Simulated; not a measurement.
# Cr2S2Li2, a composed functional: a self-consistent calculation at fixed positions

Program: an electronic-structure code (development build), plane waves with its own PAW datasets. The cell is a known structure type with other elements put in, at an estimated volume. It was generated, and needn't be a real material.

## Input

Lengths are in Å, energies in eV and positions fractional. Keys for the starting density, mixing and convergence are left out.

```yaml
crystal:
  lattice:
    - [4.18995344, 0.0, 0.0]
    - [0.0, 4.18995344, 0.0]
    - [0.0, 0.0, 6.07312306]
  atoms:
    - { symbol: Cr, position: [0.0, 0.0, 0.0], spin: 3.0 }
    - { symbol: Cr, position: [0.5, 0.5, 0.0], spin: -3.0 }
    - { symbol: S, position: [0.0, 0.5, 0.758] }
    - { symbol: S, position: [0.5, 0.0, 0.242] }
    - { symbol: Li, position: [0.0, 0.0, 0.5] }
    - { symbol: Li, position: [0.5, 0.5, 0.5] }
kpoints:
  mp_grid: { grid: [3, 3, 2], shift: [0, 0, 0] }
magnetization:
  spin_polarized: true
scf:
  occupations: { method: fermi_dirac }
hamiltonian:
  pseudopotentials: { kind: paw }
  xc:
    exchange: pbe
    correlation: pbe
    exx: { coeff: 0.167, omega: 0.161 }
basis:
  ecutwfc: 420
```

## Result

The hybrid ran on the mesh above. Its free energy and density were then corrected to a 4×4×3 mesh, by adding the change that a PBE run showed between the two meshes.

- Free energy: -8972.7635 eV per cell, -1495.4606 eV per atom (its zero depends on the PAW datasets)
- Valence electrons: 46
- k-points at the start of the run: 6
- Spin: collinear
- Total spin moment of the cell: about 0.0 μB

Electrons near each atom are the smooth valence density's integral over a sphere (radii in Å: Cr 1.40, S 1.32, Li 1.40). The spheres may overlap, only waves up to 11 Å⁻¹ are summed, and the values aren't ionic charges. The spin moments are the program's own, from other spheres that don't overlap.

| Atom | Electrons | Spin moment, μB |
|---|---|---|
| Cr 1 | 13.14 | 3.77 |
| Cr 2 | 13.14 | -3.77 |
| S 3 | 5.43 | 0.00 |
| S 4 | 5.43 | 0.00 |
| Li 5 | 2.63 | 0.00 |
| Li 6 | 2.63 | 0.00 |

Long-wave Fourier components of the smooth valence density, as its integral over the cell times exp(-iG·r), in electrons:

| h k l | d, Å | Re | Im |
|---|---|---|---|
| 0 0 1 | 6.073 | 20.5 | 0.00 |
| 0 1 1 | 3.449 | 0.00 | -6.53 |
| 0 1 -1 | 3.449 | 0.00 | 6.53 |
| 1 0 1 | 3.449 | 0.00 | 6.53 |
| 1 0 -1 | 3.449 | 0.00 | -6.53 |
| 0 0 2 | 3.037 | 17.3 | 0.00 |
| 1 1 0 | 2.963 | 17.2 | 0.00 |
| 1 -1 0 | 2.963 | 17.2 | 0.00 |
| 1 1 1 | 2.663 | 13.8 | 0.00 |
| 1 1 -1 | 2.663 | 13.8 | 0.00 |
| 1 -1 1 | 2.663 | 13.8 | 0.00 |
| 1 -1 -1 | 2.663 | 13.8 | 0.00 |
| 0 1 2 | 2.459 | 0.00 | -0.23 |
| 0 1 -2 | 2.459 | 0.00 | 0.23 |

This state isn't known to be the ground state.
